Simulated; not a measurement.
# ClO2K2, r2SCAN: a self-consistent calculation at fixed positions

Program: an electronic-structure code (development build), plane waves with its own PAW datasets. The cell is a known structure type with other elements put in, at an estimated volume. It was generated, and needn't be a real material.

## Input

Lengths are in Å, energies in eV and positions fractional. Keys for the starting density, mixing and convergence are left out.

```yaml
crystal:
  lattice:
    - [0.0, 3.962853, 0.0]
    - [3.962853, 0.0, 0.0]
    - [1.981426, 1.981426, -7.06338]
  atoms:
    - { symbol: Cl, position: [0.0, 0.0, 0.0] }
    - { symbol: O, position: [0.1399, 0.1399, 0.7202] }
    - { symbol: O, position: [0.8601, 0.8601, 0.2798] }
    - { symbol: K, position: [0.3302, 0.3302, 0.3396] }
    - { symbol: K, position: [0.6698, 0.6698, 0.6604] }
kpoints:
  mp_grid: { grid: [5, 5, 3], shift: [0.5, 0.5, 0.0] }
magnetization:
  spin_polarized: false
scf:
  occupations: { method: fermi_dirac }
  lower_state_search: "off"
hamiltonian:
  pseudopotentials: { kind: paw }
  xc: r2scan
basis:
  ecutwfc: 500
```

## Result

- Free energy: -5304.8488 eV per cell, -1060.9698 eV per atom (its zero depends on the PAW datasets)
- Energy extrapolated to zero smearing: -5304.7584 eV per cell
- Valence electrons: 37
- k-points at the start of the run: 24
- Spin: not polarised

Electrons near each atom are the smooth valence density's integral over a sphere (radii in Å: Cl 1.28, O 0.95, K 1.40). The spheres may overlap, only waves up to 11 Å⁻¹ are summed, and the values aren't ionic charges.

| Atom | Electrons |
|---|---|
| Cl 1 | 6.13 |
| O 2 | 5.48 |
| O 3 | 5.48 |
| K 4 | 7.84 |
| K 5 | 7.84 |

Long-wave Fourier components of the smooth valence density, as its integral over the cell times exp(-iG·r), in electrons:

| h k l | d, Å | Re | Im |
|---|---|---|---|
| 0 0 1 | 7.063 | -4.36 | 0.00 |
| 0 1 1 | 3.816 | 5.10 | 0.00 |
| 1 0 1 | 3.816 | 5.10 | 0.00 |
| 0 1 0 | 3.816 | 5.10 | 0.00 |
| 1 0 0 | 3.816 | 5.10 | 0.00 |
| 0 0 2 | 3.532 | -10.0 | 0.00 |
| 0 1 2 | 3.032 | 5.68 | 0.00 |
| 0 1 -1 | 3.032 | 5.68 | 0.00 |
| 1 0 2 | 3.032 | 5.68 | 0.00 |
| 1 0 -1 | 3.032 | 5.68 | 0.00 |
| 1 1 1 | 2.802 | 20.9 | 0.00 |
| 1 -1 0 | 2.802 | 20.9 | 0.00 |
| 1 1 2 | 2.605 | -3.66 | 0.00 |
| 1 1 0 | 2.605 | -3.66 | 0.00 |

This state isn't known to be the ground state.
